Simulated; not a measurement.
# P2, r2SCAN: a self-consistent calculation at fixed positions

Program: an electronic-structure code (development build), plane waves with its own PAW datasets. The system is an isolated atom, molecule or cluster in a periodic box.

## Input

Lengths are in Å, energies in eV and positions fractional. Keys for the starting density, mixing and convergence are left out.

```yaml
crystal:
  lattice:
    - [12.097061, 0.0, 0.0]
    - [0.0, 12.097061, 0.0]
    - [0.0, 0.0, 12.097061]
  atoms:
    - { symbol: P, position: [0.5, 0.5, 0.411738199], spin: 2.62 }
    - { symbol: P, position: [0.5, 0.5, 0.588261801], spin: 0.06 }
kpoints:
  mp_grid: { grid: [1, 1, 1], shift: [0.0, 0.0, 0.0] }
magnetization:
  spin_polarized: true
scf:
  occupations: { method: fermi_dirac }
  lower_state_search: "off"
hamiltonian:
  pseudopotentials: { kind: paw }
  xc: r2scan
basis:
  ecutwfc: 500
```

## Result

- Free energy: -1515.6475 eV per cell, -757.8238 eV per atom (its zero depends on the PAW datasets)
- Valence electrons: 10
- Spin: collinear
- Total spin moment of the cell: about 0.0 μB

Electrons near each atom are the smooth valence density's integral over a sphere (radii in Å: P 1.39). The spheres may overlap, only waves up to 11 Å⁻¹ are summed, and the values aren't ionic charges. The spin moments are the program's own, from other spheres that don't overlap.

| Atom | Electrons | Spin moment, μB |
|---|---|---|
| P 1 | 4.12 | 0.06 |
| P 2 | 4.12 | -0.06 |

Long-wave Fourier components of the smooth valence density, as its integral over the cell times exp(-iG·r), in electrons:

| h k l | d, Å | Re | Im |
|---|---|---|---|
| 0 0 1 | 12.097 | -7.99 | 0.00 |
| 0 1 0 | 12.097 | -9.34 | 0.00 |
| 1 0 0 | 12.097 | -9.34 | 0.00 |
| 0 1 1 | 8.554 | 7.46 | 0.00 |
| 0 1 -1 | 8.554 | 7.46 | 0.00 |
| 1 0 1 | 8.554 | 7.46 | 0.00 |
| 1 0 -1 | 8.554 | 7.46 | 0.00 |
| 1 1 0 | 8.554 | 8.72 | 0.00 |
| 1 -1 0 | 8.554 | 8.72 | 0.00 |
| 1 1 1 | 6.984 | -6.97 | 0.00 |
| 1 1 -1 | 6.984 | -6.97 | 0.00 |
| 1 -1 1 | 6.984 | -6.97 | 0.00 |
| 1 -1 -1 | 6.984 | -6.97 | 0.00 |
| 0 0 2 | 6.048 | 3.57 | 0.00 |

This state isn't known to be the ground state.
